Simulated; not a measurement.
# TbAg, r2SCAN: a self-consistent calculation at fixed positions

Program: an electronic-structure code (development build), plane waves with its own PAW datasets. The cell is a known structure type with other elements put in, then strained and with its atoms displaced. It was generated, and needn't be a real material.

## Input

Lengths are in Å, energies in eV and positions fractional. Keys for the starting density, mixing and convergence are left out.

```yaml
crystal:
  lattice:
    - [3.736587, -0.035552, 0.092371]
    - [-0.035552, 3.616078, 0.046841]
    - [0.092371, 0.046841, 3.676365]
  atoms:
    - { symbol: Tb, position: [0.060622, 0.067524, 0.914722] }
    - { symbol: Ag, position: [0.529589, 0.633676, 0.551517] }
kpoints:
  mp_grid: { grid: [5, 5, 5], shift: [0.0, 0.0, 0.0] }
magnetization:
  spin_polarized: false
scf:
  occupations: { method: fermi_dirac }
  lower_state_search: standard
hamiltonian:
  pseudopotentials: { kind: paw }
  xc: r2scan
basis:
  ecutwfc: 500
```

## Result

- Free energy: -17555.4726 eV per cell, -8777.7363 eV per atom (its zero depends on the PAW datasets)
- Energy extrapolated to zero smearing: -17555.4010 eV per cell
- Valence electrons: 38
- k-points at the start of the run: 63
- Spin: not polarised

Electrons near each atom are the smooth valence density's integral over a sphere (radii in Å: Tb 1.40, Ag 1.40). The spheres may overlap, only waves up to 11 Å⁻¹ are summed, and the values aren't ionic charges.

| Atom | Electrons |
|---|---|
| Tb 1 | 16.82 |
| Ag 2 | 18.20 |

Long-wave Fourier components of the smooth valence density, as the integral over the cell of the density times exp(-iG·r), in electrons:

| h k l | d, Å | Re | Im |
|---|---|---|---|
| 1 0 0 | 3.732 | -1.84 | -2.30 |
| 0 0 1 | 3.672 | -2.22 | 11.4 |
| 0 1 0 | 3.615 | 2.44 | 5.23 |
| 1 0 1 | 2.686 | 20.5 | -3.98 |
| 1 -1 0 | 2.623 | 19.3 | 7.33 |
| 0 1 1 | 2.611 | 14.7 | -9.17 |
| 1 1 0 | 2.571 | 12.8 | -16.8 |
| 1 0 -1 | 2.554 | 17.0 | -6.51 |
| 0 1 -1 | 2.543 | 15.3 | -13.7 |
| 1 1 1 | 2.161 | 6.30 | 6.61 |
| 1 -1 1 | 2.151 | -1.45 | 1.73 |
| 1 -1 -1 | 2.119 | 2.46 | -11.4 |
| 1 1 -1 | 2.055 | -4.71 | -2.33 |
| 2 0 0 | 1.866 | 12.1 | -7.52 |

This state isn't known to be the ground state. Spin polarisation was switched off, and a magnetic state may lie much lower.
